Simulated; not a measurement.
# SiSc2C2, a composed functional: a self-consistent calculation at fixed positions

Program: an electronic-structure code (development build), plane waves with its own PAW datasets. The cell is a known structure type with other elements put in, at an estimated volume. It was generated, and needn't be a real material.

## Input

Lengths are in Å, energies in eV and positions fractional. Keys for the starting density, mixing and convergence are left out.

```yaml
crystal:
  lattice:
    - [0.0, 3.52323, 0.0]
    - [3.52323, 0.0, 0.0]
    - [1.761615, 1.761615, -5.653703]
  atoms:
    - { symbol: Si, position: [0.0, 0.0, 0.0] }
    - { symbol: Sc, position: [0.34759, 0.34759, 0.30482] }
    - { symbol: Sc, position: [0.65241, 0.65241, 0.69518] }
    - { symbol: C, position: [0.13816, 0.13816, 0.72368] }
    - { symbol: C, position: [0.86184, 0.86184, 0.27632] }
kpoints:
  mp_grid: { grid: [3, 3, 2], shift: [0, 0, 0] }
magnetization:
  spin_polarized: false
scf:
  occupations: { method: fermi_dirac, width: 0.0157 }
hamiltonian:
  pseudopotentials: { kind: paw }
  xc:
    exchange: pbe
    correlation: pbe
    exx: { coeff: 0.12, omega: 0.328 }
basis:
  ecutwfc: 420
```

## Result

The hybrid ran on the mesh above. Its free energy and density were then corrected to a 5×5×3 mesh, by adding the change that a PBE run showed between the two meshes.

- Free energy: -5409.9714 eV per cell, -1081.9943 eV per atom (its zero depends on the PAW datasets)
- Valence electrons: 34
- k-points at the start of the run: 8
- Spin: not polarised

Electrons near each atom are the smooth valence density's integral over a sphere (radii in Å: Si 1.40, Sc 1.40, C 1.06). The spheres may overlap, only waves up to 11 Å⁻¹ are summed, and the values aren't ionic charges.

| Atom | Electrons |
|---|---|
| Si 1 | 5.17 |
| Sc 2 | 9.54 |
| Sc 3 | 9.54 |
| C 4 | 4.07 |
| C 5 | 4.07 |

Long-wave Fourier components of the smooth valence density, as its integral over the cell times exp(-iG·r), in electrons:

| h k l | d, Å | Re | Im |
|---|---|---|---|
| 0 0 1 | 5.654 | -4.59 | 0.00 |
| 0 1 0 | 3.364 | -2.93 | 0.00 |
| 0 1 1 | 3.364 | -2.93 | 0.00 |
| 1 0 0 | 3.364 | -2.93 | 0.00 |
| 1 0 1 | 3.364 | -2.93 | 0.00 |
| 0 0 2 | 2.827 | -12.8 | 0.00 |
| 0 1 2 | 2.574 | 7.59 | 0.00 |
| 0 1 -1 | 2.574 | 7.59 | 0.00 |
| 1 0 2 | 2.574 | 7.59 | 0.00 |
| 1 0 -1 | 2.574 | 7.59 | 0.00 |
| 1 1 1 | 2.491 | 15.0 | 0.00 |
| 1 -1 0 | 2.491 | 15.1 | 0.00 |
| 1 1 0 | 2.280 | -3.42 | 0.00 |
| 1 1 2 | 2.280 | -3.42 | 0.00 |

This state isn't known to be the ground state.
